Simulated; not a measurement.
# CsIO3, r2SCAN: a self-consistent calculation at fixed positions

Program: an electronic-structure code (development build), plane waves with its own PAW datasets. The cell is a slab in vacuum. It was generated, and needn't be a real material.

## Input

Lengths are in Å, energies in eV and positions fractional. Keys for the starting density, mixing and convergence are left out.

```yaml
crystal:
  lattice:
    - [4.666653, 0.0, 0.0]
    - [0.045226, 4.636262, 0.0]
    - [0.0, 0.0, 15.79649]
  atoms:
    - { symbol: Cs, position: [0.316803, 0.315575, 0.07602] }
    - { symbol: I, position: [0.766308, 0.776279, 0.223391] }
    - { symbol: O, position: [0.777627, 0.83685, 0.10322] }
    - { symbol: O, position: [0.387422, 0.83638, 0.219127] }
    - { symbol: O, position: [0.80624, 0.362159, 0.225602] }
kpoints:
  mp_grid: { grid: [4, 4, 1], shift: [0.0, 0.0, 0.0] }
magnetization:
  spin_polarized: false
scf:
  occupations: { method: fermi_dirac, width: 0.0812 }
  lower_state_search: "off"
hamiltonian:
  pseudopotentials: { kind: paw }
  xc: r2scan
basis:
  ecutwfc: 500
```

## Result

- Free energy: -14915.8125 eV per cell, -2983.1625 eV per atom (its zero depends on the PAW datasets)
- Energy extrapolated to zero smearing: -14915.8125 eV per cell
- Valence electrons: 44
- k-points at the start of the run: 10
- Spin: not polarised

Electrons near each atom are the smooth valence density's integral over a sphere (radii in Å: Cs 1.40, I 1.40, O 0.95). The spheres may overlap, only waves up to 11 Å⁻¹ are summed, and the values aren't ionic charges.

| Atom | Electrons |
|---|---|
| Cs 1 | 6.68 |
| I 2 | 15.66 |
| O 3 | 5.63 |
| O 4 | 5.74 |
| O 5 | 5.61 |

Long-wave Fourier components of the smooth valence density, as its integral over the cell times exp(-iG·r), in electrons:

| h k l | d, Å | Re | Im |
|---|---|---|---|
| 0 0 1 | 15.796 | 17.1 | -35.7 |
| 0 0 2 | 7.898 | -19.6 | -20.8 |
| 0 0 3 | 5.266 | -13.3 | 10.3 |
| 1 0 0 | 4.666 | -2.18 | 14.8 |
| 0 1 0 | 4.636 | 2.05 | 12.8 |
| 1 0 1 | 4.475 | 13.5 | 3.53 |
| 1 0 -1 | 4.475 | -16.4 | 0.92 |
| 0 1 1 | 4.449 | 14.0 | -0.23 |
| 0 1 -1 | 4.449 | -12.5 | 3.85 |
| 1 0 2 | 4.018 | 5.53 | -12.5 |
| 1 0 -2 | 4.018 | -5.67 | -15.0 |
| 0 1 2 | 3.998 | 3.73 | -14.4 |
| 0 1 -2 | 3.998 | -6.66 | -10.9 |
| 0 0 4 | 3.949 | 11.3 | 6.67 |

This state isn't known to be the ground state.
